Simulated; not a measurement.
# Cs2Y2Cd2Se6, r2SCAN: a self-consistent calculation at fixed positions

Program: an electronic-structure code (development build), plane waves with its own PAW datasets. The cell is disordered. It was generated, and needn't be a real material.

## Input

Lengths are in Å, energies in eV and positions fractional. Keys for the starting density, mixing and convergence are left out.

```yaml
crystal:
  lattice:
    - [7.074015, 0.838446, -0.653713]
    - [2.312319, 7.684023, -0.306965]
    - [0.141841, 0.190713, 7.9492]
  atoms:
    - { symbol: Cs, position: [0.119394, 0.718525, 0.185418] }
    - { symbol: Cs, position: [0.137319, 0.343128, 0.812404] }
    - { symbol: "Y", position: [0.618878, 0.669301, 0.991985] }
    - { symbol: "Y", position: [0.343371, 0.857949, 0.593709] }
    - { symbol: Cd, position: [0.525234, 0.238376, 0.512244] }
    - { symbol: Cd, position: [0.282844, 0.092629, 0.212463] }
    - { symbol: Se, position: [0.983281, 0.992674, 0.825353] }
    - { symbol: Se, position: [0.801659, 0.788065, 0.692255] }
    - { symbol: Se, position: [0.009001, 0.392148, 0.387283] }
    - { symbol: Se, position: [0.633355, 0.072443, 0.975866] }
    - { symbol: Se, position: [0.671013, 0.88469, 0.369428] }
    - { symbol: Se, position: [0.818416, 0.267633, 0.14517] }
kpoints:
  mp_grid: { grid: [3, 3, 3], shift: [0.5, 0.0, 0.5] }
magnetization:
  spin_polarized: false
scf:
  occupations: { method: methfessel_paxton, width: 0.0513 }
  lower_state_search: "off"
hamiltonian:
  pseudopotentials: { kind: paw }
  xc: r2scan
basis:
  ecutwfc: 500
```

## Result

- Free energy: -68499.0383 eV per cell, -5708.2532 eV per atom (its zero depends on the PAW datasets)
- Energy extrapolated to zero smearing: -68499.0384 eV per cell
- Valence electrons: 176
- k-points at the start of the run: 14
- Spin: not polarised

Electrons near each atom are the smooth valence density's integral over a sphere (radii in Å: Cs 1.40, Y 1.40, Cd 1.40, Se 1.40). The spheres may overlap, only waves up to 11 Å⁻¹ are summed, and the values aren't ionic charges.

| Atom | Electrons |
|---|---|
| Cs 1 | 6.70 |
| Cs 2 | 6.70 |
| Y 3 | 8.63 |
| Y 4 | 8.67 |
| Cd 5 | 18.59 |
| Cd 6 | 18.61 |
| Se 7 | 14.94 |
| Se 8 | 14.92 |
| Se 9 | 14.89 |
| Se 10 | 14.90 |
| Se 11 | 14.93 |
| Se 12 | 14.85 |

Long-wave Fourier components of the smooth valence density, as its integral over the cell times exp(-iG·r), in electrons:

| h k l | d, Å | Re | Im |
|---|---|---|---|
| 0 0 1 | 7.931 | -3.07 | -13.8 |
| 0 1 0 | 7.357 | 42.4 | -18.1 |
| 1 0 0 | 6.537 | -0.42 | 25.6 |
| 1 1 0 | 6.298 | -28.8 | 6.14 |
| 0 1 1 | 5.448 | -13.8 | 3.34 |
| 0 1 -1 | 5.341 | 34.4 | -6.16 |
| 1 0 -1 | 5.236 | 19.6 | 1.97 |
| 1 1 -1 | 5.065 | 43.4 | -22.7 |
| 1 0 1 | 4.873 | 0.63 | 12.0 |
| 1 1 1 | 4.809 | 0.74 | 3.79 |
| 1 -1 0 | 4.133 | -5.87 | 2.61 |
| 0 0 2 | 3.966 | -2.86 | 3.64 |
| 1 2 0 | 3.954 | 0.55 | 5.02 |
| 1 -1 -1 | 3.755 | 4.67 | -21.7 |

This state isn't known to be the ground state.
